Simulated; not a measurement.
# La4P2Hg, r2SCAN: a self-consistent calculation at fixed positions

Program: an electronic-structure code (development build), plane waves with its own PAW datasets. The cell is a crystal's, with a point defect. It was generated, and needn't be a real material.

## Input

Lengths are in Å, energies in eV and positions fractional. Keys for the starting density, mixing and convergence are left out.

```yaml
crystal:
  lattice:
    - [5.459416, -0.07184, -0.058121]
    - [-2.791923, 4.662735, -0.048276]
    - [-0.056966, -3.235793, 9.49756]
  atoms:
    - { symbol: La, position: [0.190302, 0.402675, 0.610316] }
    - { symbol: La, position: [0.813863, 0.607099, 0.385926] }
    - { symbol: La, position: [0.997005, 0.000666, 0.003322] }
    - { symbol: P, position: [0.085356, 0.16309, 0.284899] }
    - { symbol: P, position: [0.91911, 0.793492, 0.721878] }
    - { symbol: La, position: [0.387816, 0.796598, 0.206694] }
    - { symbol: Hg, position: [0.606317, 0.215048, 0.798314] }
kpoints:
  mp_grid: { grid: [4, 4, 2], shift: [0.0, 0.0, 0.0] }
magnetization:
  spin_polarized: false
scf:
  occupations: { method: fermi_dirac, width: 0.0568 }
  lower_state_search: "off"
hamiltonian:
  pseudopotentials: { kind: paw }
  xc: r2scan
total_charge: -2
basis:
  ecutwfc: 500
```

## Result

- Free energy: -40389.8332 eV per cell, -5769.9762 eV per atom (its zero depends on the PAW datasets)
- Energy extrapolated to zero smearing: -40389.7885 eV per cell
- Valence electrons: 76
- k-points at the start of the run: 20
- Spin: not polarised

Electrons near each atom are the smooth valence density's integral over a sphere (radii in Å: La 1.40, P 1.39, Hg 1.40). The spheres may overlap, only waves up to 11 Å⁻¹ are summed, and the values aren't ionic charges.

| Atom | Electrons |
|---|---|
| La 1 | 8.22 |
| La 2 | 8.35 |
| La 3 | 8.40 |
| P 4 | 4.64 |
| P 5 | 4.54 |
| La 6 | 8.36 |
| Hg 7 | 18.62 |

Long-wave Fourier components of the smooth valence density, as its integral over the cell times exp(-iG·r), in electrons:

| h k l | d, Å | Re | Im |
|---|---|---|---|
| 0 0 1 | 9.441 | 1.41 | 8.38 |
| 0 0 2 | 4.720 | -16.5 | 5.80 |
| 1 -1 0 | 4.692 | -2.68 | -7.23 |
| 0 1 -1 | 4.588 | -4.52 | -3.71 |
| 1 0 0 | 4.558 | -0.19 | 5.73 |
| 1 -1 1 | 4.506 | 6.53 | -9.32 |
| 1 0 -1 | 4.460 | 5.47 | 9.50 |
| 0 1 0 | 4.353 | 4.07 | -8.61 |
| 1 -1 -1 | 3.952 | -10.3 | 5.33 |
| 0 1 -2 | 3.932 | -8.31 | 5.48 |
| 1 0 1 | 3.823 | -11.5 | -5.08 |
| 1 0 -2 | 3.655 | 29.9 | -0.21 |
| 1 -1 2 | 3.639 | 30.3 | 2.26 |
| 0 1 1 | 3.525 | 29.2 | -2.26 |

This state isn't known to be the ground state.
